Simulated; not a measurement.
# Sm4As4Te4, PBE: a self-consistent calculation at fixed positions

Program: an electronic-structure code (development build), plane waves with its own PAW datasets. The cell matches entry 4321151 of the Crystallography Open Database, at 1.004 times its volume per atom.

## Input

Lengths are in Å, energies in eV and positions fractional. Keys for the starting density, mixing and convergence are left out.

```yaml
crystal:
  lattice:
    - [7.62763846, 0.0, 0.0]
    - [0.0, 4.08726476, 0.0]
    - [0.0, 0.0, 10.00364083]
  atoms:
    - { symbol: Sm, position: [0.22726, 0.25, 0.34182], spin: 5.0 }
    - { symbol: Sm, position: [0.27274, 0.75, 0.84182], spin: -5.0 }
    - { symbol: Sm, position: [0.72726, 0.25, 0.15818], spin: 5.0 }
    - { symbol: Sm, position: [0.77274, 0.75, 0.65818], spin: -5.0 }
    - { symbol: As, position: [0.09371, 0.25, 0.03897] }
    - { symbol: As, position: [0.40629, 0.75, 0.53897] }
    - { symbol: As, position: [0.59371, 0.25, 0.46103] }
    - { symbol: As, position: [0.90629, 0.75, 0.96103] }
    - { symbol: Te, position: [0.08757, 0.25, 0.6491] }
    - { symbol: Te, position: [0.41243, 0.75, 0.1491] }
    - { symbol: Te, position: [0.58757, 0.25, 0.8509] }
    - { symbol: Te, position: [0.91243, 0.75, 0.3509] }
kpoints:
  mp_grid: { grid: [3, 5, 2], shift: [0.0, 0.0, 0.5] }
magnetization:
  spin_polarized: true
scf:
  occupations: { method: fermi_dirac }
hamiltonian:
  pseudopotentials: { kind: paw }
  xc: pbe
basis:
  ecutwfc: 420
```

## Result

- Free energy: -80335.4289 eV per cell, -6694.6191 eV per atom (its zero depends on the PAW datasets)
- Energy extrapolated to zero smearing: -80334.9718 eV per cell
- Valence electrons: 188
- k-points at the start of the run: 6
- Spin: collinear
- Total spin moment of the cell: about 0.0 μB

Electrons near each atom are the smooth valence density's integral over a sphere (radii in Å: Sm 1.40, As 1.40, Te 1.40). The spheres may overlap, only waves up to 11 Å⁻¹ are summed, and the values aren't ionic charges. The spin moments are the program's own, from other spheres that don't overlap.

| Atom | Electrons | Spin moment, μB |
|---|---|---|
| Sm 1 | 13.73 | 5.42 |
| Sm 2 | 13.73 | -5.42 |
| Sm 3 | 13.73 | 5.42 |
| Sm 4 | 13.73 | -5.42 |
| As 5 | 13.99 | 0.02 |
| As 6 | 13.99 | -0.02 |
| As 7 | 13.99 | 0.02 |
| As 8 | 13.99 | -0.02 |
| Te 9 | 14.20 | 0.06 |
| Te 10 | 14.20 | -0.06 |
| Te 11 | 14.20 | 0.06 |
| Te 12 | 14.20 | -0.06 |

Long-wave Fourier components of the smooth valence density, as its integral over the cell times exp(-iG·r), in electrons:

| h k l | d, Å | Re | Im |
|---|---|---|---|
| 1 0 1 | 6.066 | 11.2 | 0.00 |
| 1 0 -1 | 6.066 | 11.2 | 0.00 |
| 0 0 2 | 5.002 | 9.43 | 0.00 |
| 1 0 2 | 4.183 | 4.47 | 0.00 |
| 1 0 -2 | 4.183 | -4.47 | 0.00 |
| 2 0 0 | 3.814 | -2.48 | 0.00 |
| 0 1 1 | 3.784 | -10.2 | 0.00 |
| 0 1 -1 | 3.784 | 10.2 | 0.00 |
| 2 0 1 | 3.564 | 11.7 | 0.00 |
| 2 0 -1 | 3.564 | -11.7 | 0.00 |
| 1 1 1 | 3.389 | 10.3 | 0.00 |
| 1 1 -1 | 3.389 | 10.3 | 0.00 |
| 1 -1 1 | 3.389 | -10.3 | 0.00 |
| 1 -1 -1 | 3.389 | -10.3 | 0.00 |

This state isn't known to be the ground state. An open f shell has many self-consistent states, and a run often ends in a higher one.
